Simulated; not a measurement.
# LaFeGe3, a composed functional: a self-consistent calculation at fixed positions

Program: an electronic-structure code (development build), plane waves with its own PAW datasets. The cell is strained, with displaced atoms. It was generated, and needn't be a real material.

## Input

Lengths are in Å, energies in eV and positions fractional. Keys for the starting density, mixing and convergence are left out.

```yaml
crystal:
  lattice:
    - [-0.081027, 4.338006, -0.015898]
    - [4.344362, -0.081027, 0.032678]
    - [2.094347, 2.146646, -5.045692]
  atoms:
    - { symbol: La, position: [0.023639, 0.020316, 0.004184] }
    - { symbol: Fe, position: [0.687327, 0.684301, 0.69474] }
    - { symbol: Ge, position: [0.419547, 0.439967, 0.120707] }
    - { symbol: Ge, position: [0.760746, 0.291602, 0.462213] }
    - { symbol: Ge, position: [0.286824, 0.750093, 0.491668] }
kpoints:
  mp_grid: { grid: [3, 3, 2], shift: [0, 0, 0] }
magnetization:
  spin_polarized: false
scf:
  occupations: { method: fermi_dirac }
hamiltonian:
  pseudopotentials: { kind: paw }
  xc:
    exchange: hjs_pbesol
    correlation: pbesol
    exx: { coeff: 0.293, omega: 0.222 }
basis:
  ecutwfc: 420
```

## Result

The hybrid ran on the mesh above. Its free energy and density were then corrected to a 5×5×4 mesh, by adding the change that a PBEsol run showed between the two meshes.

- Free energy: -23457.9665 eV per cell, -4691.5933 eV per atom (its zero depends on the PAW datasets)
- Valence electrons: 69
- k-points at the start of the run: 10
- Spin: not polarised

Electrons near each atom are the smooth valence density's integral over a sphere (radii in Å: La 1.40, Fe 1.40, Ge 1.40). The spheres may overlap, only waves up to 11 Å⁻¹ are summed, and the values aren't ionic charges.

| Atom | Electrons |
|---|---|
| La 1 | 8.22 |
| Fe 2 | 16.15 |
| Ge 3 | 13.18 |
| Ge 4 | 12.96 |
| Ge 5 | 12.97 |

Long-wave Fourier components of the smooth valence density, as its integral over the cell times exp(-iG·r), in electrons:

| h k l | d, Å | Re | Im |
|---|---|---|---|
| 0 0 1 | 5.054 | -12.4 | 1.43 |
| 0 1 0 | 4.011 | -12.6 | 7.70 |
| 1 0 1 | 3.994 | -10.9 | -7.24 |
| 1 0 0 | 3.975 | -10.7 | 6.27 |
| 0 1 1 | 3.968 | -13.3 | -5.90 |
| 1 -1 0 | 3.127 | 6.48 | 1.32 |
| 1 1 1 | 3.012 | 4.70 | -2.02 |
| 0 1 -1 | 2.681 | 13.9 | -8.87 |
| 1 -1 1 | 2.678 | 24.0 | 6.84 |
| 1 0 2 | 2.669 | 3.05 | 1.37 |
| 1 0 -1 | 2.651 | 10.8 | -8.35 |
| 0 1 2 | 2.643 | 9.73 | 2.98 |
| 1 -1 -1 | 2.641 | 22.4 | -5.82 |
| 1 1 0 | 2.594 | 18.1 | -6.42 |

This state isn't known to be the ground state.
